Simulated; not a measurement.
# Hf2Fe4, PBE: a self-consistent calculation at fixed positions

Program: an electronic-structure code (development build), plane waves with its own PAW datasets. The cell is a known structure type with other elements put in, at an estimated volume. It was generated, and needn't be a real material.

## Input

Lengths are in Å, energies in eV and positions fractional. Keys for the starting density, mixing and convergence are left out.

```yaml
crystal:
  lattice:
    - [0.0, 3.56589014, 3.56589014]
    - [3.56589014, 0.0, 3.56589014]
    - [3.56589014, 3.56589014, 0.0]
  atoms:
    - { symbol: Hf, position: [0.0, 0.0, 0.0] }
    - { symbol: Hf, position: [0.25, 0.25, 0.25] }
    - { symbol: Fe, position: [0.625, 0.625, 0.625], spin: 4.0 }
    - { symbol: Fe, position: [0.125, 0.625, 0.625], spin: -4.0 }
    - { symbol: Fe, position: [0.625, 0.625, 0.125], spin: 4.0 }
    - { symbol: Fe, position: [0.625, 0.125, 0.625], spin: -4.0 }
  symmetry: { detect: false, time_reversal: true }
kpoints:
  mp_grid: { grid: [5, 5, 5], shift: [0.0, 0.0, 0.0] }
magnetization:
  spin_polarized: true
scf:
  occupations: { method: fermi_dirac }
  lower_state_search: "off"
hamiltonian:
  pseudopotentials: { kind: paw }
  xc: pbe
basis:
  ecutwfc: 420
```

## Result

- Free energy: -49366.6601 eV per cell, -8227.7767 eV per atom (its zero depends on the PAW datasets)
- Energy extrapolated to zero smearing: -49366.5977 eV per cell
- Valence electrons: 116
- k-points at the start of the run: 63
- Spin: collinear
- Total spin moment of the cell: about -6.8 μB

Electrons near each atom are the smooth valence density's integral over a sphere (radii in Å: Hf 1.40, Fe 1.40). The spheres may overlap, only waves up to 11 Å⁻¹ are summed, and the values aren't ionic charges. The spin moments are the program's own, from other spheres that don't overlap.

| Atom | Electrons | Spin moment, μB |
|---|---|---|
| Hf 1 | 23.97 | 0.39 |
| Hf 2 | 23.97 | 0.39 |
| Fe 3 | 15.86 | -2.06 |
| Fe 4 | 15.86 | -2.06 |
| Fe 5 | 15.86 | -2.06 |
| Fe 6 | 15.86 | -2.06 |

Long-wave Fourier components of the smooth valence density, as its integral over the cell times exp(-iG·r), in electrons:

| h k l | d, Å | Re | Im |
|---|---|---|---|
| 0 1 0 | 4.117 | 1.84 | -1.84 |
| 1 0 0 | 4.117 | 1.84 | -1.84 |
| 0 0 1 | 4.117 | 1.84 | -1.84 |
| 1 1 1 | 4.117 | 1.84 | 1.84 |
| 0 1 -1 | 2.522 | 30.5 | 0.00 |
| 1 0 -1 | 2.522 | 30.5 | 0.00 |
| 1 -1 0 | 2.522 | 30.5 | 0.00 |
| 1 2 1 | 2.522 | 30.5 | 0.00 |
| 2 1 1 | 2.522 | 30.5 | 0.00 |
| 1 1 2 | 2.522 | 30.5 | 0.00 |
| 0 2 1 | 2.150 | 25.8 | 25.8 |
| 1 1 -1 | 2.150 | 25.8 | -25.8 |
| 1 2 0 | 2.150 | 25.8 | 25.8 |
| 1 -1 1 | 2.150 | 25.8 | -25.8 |

This state isn't known to be the ground state.
